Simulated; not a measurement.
# Pd4Ru2, ωPBEh: a self-consistent calculation at fixed positions

Program: an electronic-structure code (development build), plane waves with its own PAW datasets. The cell is a known structure type with other elements put in, at an estimated volume. It was generated, and needn't be a real material.

## Input

Lengths are in Å, energies in eV and positions fractional. Keys for the starting density, mixing and convergence are left out.

```yaml
crystal:
  lattice:
    - [0.0, 3.478309, 3.478309]
    - [3.478309, 0.0, 3.478309]
    - [3.478309, 3.478309, 0.0]
  atoms:
    - { symbol: Pd, position: [0.625, 0.625, 0.625] }
    - { symbol: Pd, position: [0.125, 0.625, 0.625] }
    - { symbol: Pd, position: [0.625, 0.625, 0.125] }
    - { symbol: Pd, position: [0.625, 0.125, 0.625] }
    - { symbol: Ru, position: [0.0, 0.0, 0.0] }
    - { symbol: Ru, position: [0.25, 0.25, 0.25] }
kpoints:
  mp_grid: { grid: [3, 3, 3], shift: [0, 0, 0] }
magnetization:
  spin_polarized: false
scf:
  occupations: { method: fermi_dirac, width: 0.0277 }
hamiltonian:
  pseudopotentials: { kind: paw }
  xc: wpbeh
basis:
  ecutwfc: 420
```

## Result

The hybrid ran on the mesh above. Its free energy and density were then corrected to a 5×5×5 mesh, by adding the change that a PBE run showed between the two meshes.

- Free energy: -39642.7660 eV per cell, -6607.1277 eV per atom (its zero depends on the PAW datasets)
- Valence electrons: 104
- k-points at the start of the run: 4
- Spin: not polarised

Electrons near each atom are the smooth valence density's integral over a sphere (radii in Å: Pd 1.40, Ru 1.40). The spheres may overlap, only waves up to 11 Å⁻¹ are summed, and the values aren't ionic charges.

| Atom | Electrons |
|---|---|
| Pd 1 | 17.88 |
| Pd 2 | 17.88 |
| Pd 3 | 17.88 |
| Pd 4 | 17.88 |
| Ru 5 | 14.86 |
| Ru 6 | 14.86 |

Long-wave Fourier components of the smooth valence density, as its integral over the cell times exp(-iG·r), in electrons:

| h k l | d, Å | Re | Im |
|---|---|---|---|
| 1 1 1 | 4.016 | -7.86 | -7.86 |
| 0 0 1 | 4.016 | -7.86 | 7.86 |
| 0 1 0 | 4.016 | -7.86 | 7.86 |
| 1 0 0 | 4.016 | -7.86 | 7.86 |
| 1 1 2 | 2.459 | 15.5 | 0.00 |
| 1 2 1 | 2.459 | 15.5 | 0.00 |
| 1 -1 0 | 2.459 | 15.5 | 0.00 |
| 2 1 1 | 2.459 | 15.5 | 0.00 |
| 0 1 -1 | 2.459 | 15.5 | 0.00 |
| 1 0 -1 | 2.459 | 15.5 | 0.00 |
| 1 2 0 | 2.098 | 17.4 | 17.4 |
| 2 1 0 | 2.098 | 17.4 | 17.4 |
| 2 2 1 | 2.098 | 17.4 | -17.4 |
| 0 1 2 | 2.098 | 17.4 | 17.4 |

This state isn't known to be the ground state.
